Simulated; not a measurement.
# SnK2Cl5Br, PBE: a self-consistent calculation at fixed positions

Program: an electronic-structure code (development build), plane waves with its own PAW datasets. The cell is a crystal's, with a point defect. It was generated, and needn't be a real material.

## Input

Lengths are in Å, energies in eV and positions fractional. Keys for the starting density, mixing and convergence are left out.

```yaml
crystal:
  lattice:
    - [-0.013942, 5.172789, 5.169661]
    - [5.175468, 0.008689, 5.14703]
    - [5.169863, 5.144554, 0.014294]
  atoms:
    - { symbol: Sn, position: [0.00825, 0.995622, 0.000462] }
    - { symbol: K, position: [0.237539, 0.246555, 0.260051] }
    - { symbol: K, position: [0.737823, 0.750789, 0.761819] }
    - { symbol: Cl, position: [0.755303, 0.246853, 0.250772] }
    - { symbol: Cl, position: [0.240679, 0.756593, 0.251914] }
    - { symbol: Cl, position: [0.237212, 0.749547, 0.761248] }
    - { symbol: Cl, position: [0.740619, 0.253427, 0.759046] }
    - { symbol: Cl, position: [0.248148, 0.245291, 0.755255] }
    - { symbol: Br, position: [0.755362, 0.745282, 0.24981] }
kpoints:
  mp_grid: { grid: [3, 3, 3], shift: [0.0, 0.5, 0.0] }
magnetization:
  spin_polarized: false
scf:
  occupations: { method: fermi_dirac }
  lower_state_search: "off"
hamiltonian:
  pseudopotentials: { kind: paw }
  xc: pbe
basis:
  ecutwfc: 420
```

## Result

- Free energy: -17292.9600 eV per cell, -1921.4400 eV per atom (its zero depends on the PAW datasets)
- Energy extrapolated to zero smearing: -17292.9599 eV per cell
- Valence electrons: 74
- k-points at the start of the run: 14
- Spin: not polarised

Electrons near each atom are the smooth valence density's integral over a sphere (radii in Å: Sn 1.40, K 1.40, Cl 1.28, Br 1.40). The spheres may overlap, only waves up to 11 Å⁻¹ are summed, and the values aren't ionic charges.

| Atom | Electrons |
|---|---|
| Sn 1 | 12.08 |
| K 2 | 7.77 |
| K 3 | 7.77 |
| Cl 4 | 6.17 |
| Cl 5 | 6.19 |
| Cl 6 | 6.18 |
| Cl 7 | 6.16 |
| Cl 8 | 6.17 |
| Br 9 | 6.08 |

Long-wave Fourier components of the smooth valence density, as its integral over the cell times exp(-iG·r), in electrons:

| h k l | d, Å | Re | Im |
|---|---|---|---|
| 1 0 0 | 5.985 | 12.6 | -0.82 |
| 1 1 1 | 5.964 | 11.4 | -0.61 |
| 0 1 0 | 5.950 | 12.1 | -0.03 |
| 0 0 1 | 5.942 | 12.6 | 0.23 |
| 0 1 1 | 5.180 | 7.89 | 0.82 |
| 1 0 1 | 5.154 | 7.83 | -1.46 |
| 1 1 0 | 5.151 | 8.68 | -0.96 |
| 1 -1 0 | 3.660 | 11.4 | -1.17 |
| 2 1 1 | 3.657 | 12.5 | 0.17 |
| 1 0 -1 | 3.655 | 12.4 | 1.49 |
| 1 2 1 | 3.650 | 12.5 | -0.36 |
| 1 1 2 | 3.647 | 11.4 | -0.27 |
| 0 1 -1 | 3.631 | 12.5 | 1.22 |
| 1 -1 -1 | 3.127 | 7.89 | -1.31 |

This state isn't known to be the ground state.
